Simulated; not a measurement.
# Rh6B2Lu2, r2SCAN: a self-consistent calculation at fixed positions

Program: an electronic-structure code (development build), plane waves with its own PAW datasets. The cell is a slab in vacuum. It was generated, and needn't be a real material.

## Input

Lengths are in Å, energies in eV and positions fractional. Keys for the starting density, mixing and convergence are left out.

```yaml
crystal:
  lattice:
    - [4.183189, 0.0, 0.0]
    - [-0.233035, 4.063155, 0.0]
    - [0.0, 0.0, 15.117785]
  atoms:
    - { symbol: Rh, position: [0.022295, 0.496926, 0.197581] }
    - { symbol: Rh, position: [0.052911, 0.550275, 0.463835] }
    - { symbol: Rh, position: [0.522365, 0.024882, 0.201012] }
    - { symbol: Rh, position: [0.559673, 0.091958, 0.456847] }
    - { symbol: Rh, position: [0.517926, 0.499899, 0.062547] }
    - { symbol: Rh, position: [0.543236, 0.540976, 0.326475] }
    - { symbol: B, position: [0.530442, 0.542692, 0.189878] }
    - { symbol: B, position: [0.536799, 0.575752, 0.46052] }
    - { symbol: Lu, position: [0.01824, 0.019558, 0.072025] }
    - { symbol: Lu, position: [0.035854, 0.022594, 0.32395] }
kpoints:
  mp_grid: { grid: [4, 5, 1], shift: [0.0, 0.5, 0.0] }
magnetization:
  spin_polarized: false
scf:
  occupations: { method: fermi_dirac }
  lower_state_search: "off"
hamiltonian:
  pseudopotentials: { kind: paw }
  xc: r2scan
basis:
  ecutwfc: 500
```

## Result

- Free energy: -68295.3114 eV per cell, -6829.5311 eV per atom (its zero depends on the PAW datasets)
- Energy extrapolated to zero smearing: -68295.1985 eV per cell
- Valence electrons: 158
- k-points at the start of the run: 11
- Spin: not polarised

Electrons near each atom are the smooth valence density's integral over a sphere (radii in Å: Rh 1.40, B 1.15, Lu 1.40). The spheres may overlap, only waves up to 11 Å⁻¹ are summed, and the values aren't ionic charges.

| Atom | Electrons |
|---|---|
| Rh 1 | 16.68 |
| Rh 2 | 16.35 |
| Rh 3 | 16.75 |
| Rh 4 | 16.48 |
| Rh 5 | 16.45 |
| Rh 6 | 16.67 |
| B 7 | 3.71 |
| B 8 | 3.37 |
| Lu 9 | 22.93 |
| Lu 10 | 23.10 |

Long-wave Fourier components of the smooth valence density, as its integral over the cell times exp(-iG·r), in electrons:

| h k l | d, Å | Re | Im |
|---|---|---|---|
| 0 0 1 | 15.118 | -4.90 | -97.1 |
| 0 0 2 | 7.559 | 5.17 | -2.21 |
| 0 0 3 | 5.039 | -2.82 | -32.1 |
| 1 0 0 | 4.176 | 9.88 | -0.40 |
| 0 1 0 | 4.063 | 8.46 | -5.94 |
| 1 0 1 | 4.026 | 3.32 | -8.15 |
| 1 0 -1 | 4.026 | 4.34 | 6.01 |
| 0 1 1 | 3.924 | 1.61 | -8.85 |
| 0 1 -1 | 3.924 | 7.81 | 7.05 |
| 0 0 4 | 3.779 | 7.33 | -13.3 |
| 1 0 2 | 3.655 | -1.30 | -1.29 |
| 1 0 -2 | 3.655 | -0.07 | 2.43 |
| 0 1 2 | 3.579 | -5.32 | -1.50 |
| 0 1 -2 | 3.579 | -1.82 | -2.19 |

This state isn't known to be the ground state.
